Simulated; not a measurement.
# Bi2As2O8, PBE: a self-consistent calculation at fixed positions

Program: an electronic-structure code (development build), plane waves with its own PAW datasets. The cell matches entry 9007425 of the Crystallography Open Database, at 0.988 times its volume per atom.

## Input

Lengths are in Å, energies in eV and positions fractional. Keys for the starting density, mixing and convergence are left out.

```yaml
crystal:
  lattice:
    - [0.0, 5.059448, 0.0]
    - [5.059448, 0.0, 0.0]
    - [2.529724, 2.529724, -5.826333]
  atoms:
    - { symbol: Bi, position: [0.5, 0.5, 0.0] }
    - { symbol: Bi, position: [0.25, 0.75, 0.5] }
    - { symbol: As, position: [0.0, 0.0, 0.0] }
    - { symbol: As, position: [0.75, 0.25, 0.5] }
    - { symbol: O, position: [0.229, 0.293, 0.84] }
    - { symbol: O, position: [0.043, 0.181, 0.34] }
    - { symbol: O, position: [0.931, 0.867, 0.84] }
    - { symbol: O, position: [0.617, 0.479, 0.34] }
    - { symbol: O, position: [0.521, 0.957, 0.66] }
    - { symbol: O, position: [0.707, 0.069, 0.16] }
    - { symbol: O, position: [0.819, 0.383, 0.66] }
    - { symbol: O, position: [0.133, 0.771, 0.16] }
kpoints:
  mp_grid: { grid: [4, 4, 3], shift: [0.0, 0.0, 0.0] }
magnetization:
  spin_polarized: false
scf:
  occupations: { method: fermi_dirac }
  lower_state_search: "off"
hamiltonian:
  pseudopotentials: { kind: paw }
  xc: pbe
basis:
  ecutwfc: 420
```

## Result

- Free energy: -39037.9505 eV per cell, -3253.1625 eV per atom (its zero depends on the PAW datasets)
- Energy extrapolated to zero smearing: -39037.9505 eV per cell
- Valence electrons: 108
- k-points at the start of the run: 26
- Spin: not polarised

Electrons near each atom are the smooth valence density's integral over a sphere (radii in Å: Bi 1.40, As 1.40, O 0.95). The spheres may overlap, only waves up to 11 Å⁻¹ are summed, and the values aren't ionic charges.

| Atom | Electrons |
|---|---|
| Bi 1 | 12.42 |
| Bi 2 | 12.42 |
| As 3 | 18.06 |
| As 4 | 18.06 |
| O 5 | 5.88 |
| O 6 | 5.88 |
| O 7 | 5.88 |
| O 8 | 5.88 |
| O 9 | 5.88 |
| O 10 | 5.88 |
| O 11 | 5.88 |
| O 12 | 5.88 |

Long-wave Fourier components of the smooth valence density, as its integral over the cell times exp(-iG·r), in electrons:

| h k l | d, Å | Re | Im |
|---|---|---|---|
| 0 1 0 | 4.641 | 7.15 | -7.15 |
| 0 1 1 | 4.641 | 7.15 | 7.15 |
| 1 0 0 | 4.641 | 7.15 | 7.15 |
| 1 0 1 | 4.641 | 7.15 | -7.15 |
| 0 1 2 | 3.081 | 5.69 | -5.69 |
| 0 1 -1 | 3.081 | 5.69 | 5.69 |
| 1 0 2 | 3.081 | 5.69 | 5.69 |
| 1 0 -1 | 3.081 | 5.69 | -5.69 |
| 1 1 0 | 3.049 | 38.2 | 0.00 |
| 1 1 2 | 3.049 | 38.2 | 0.00 |
| 1 -1 1 | 3.049 | 38.2 | 0.00 |
| 1 -1 -1 | 3.049 | 38.2 | 0.00 |
| 0 0 2 | 2.913 | 19.4 | 0.00 |
| 0 2 1 | 2.530 | 11.4 | 0.00 |

This state isn't known to be the ground state.
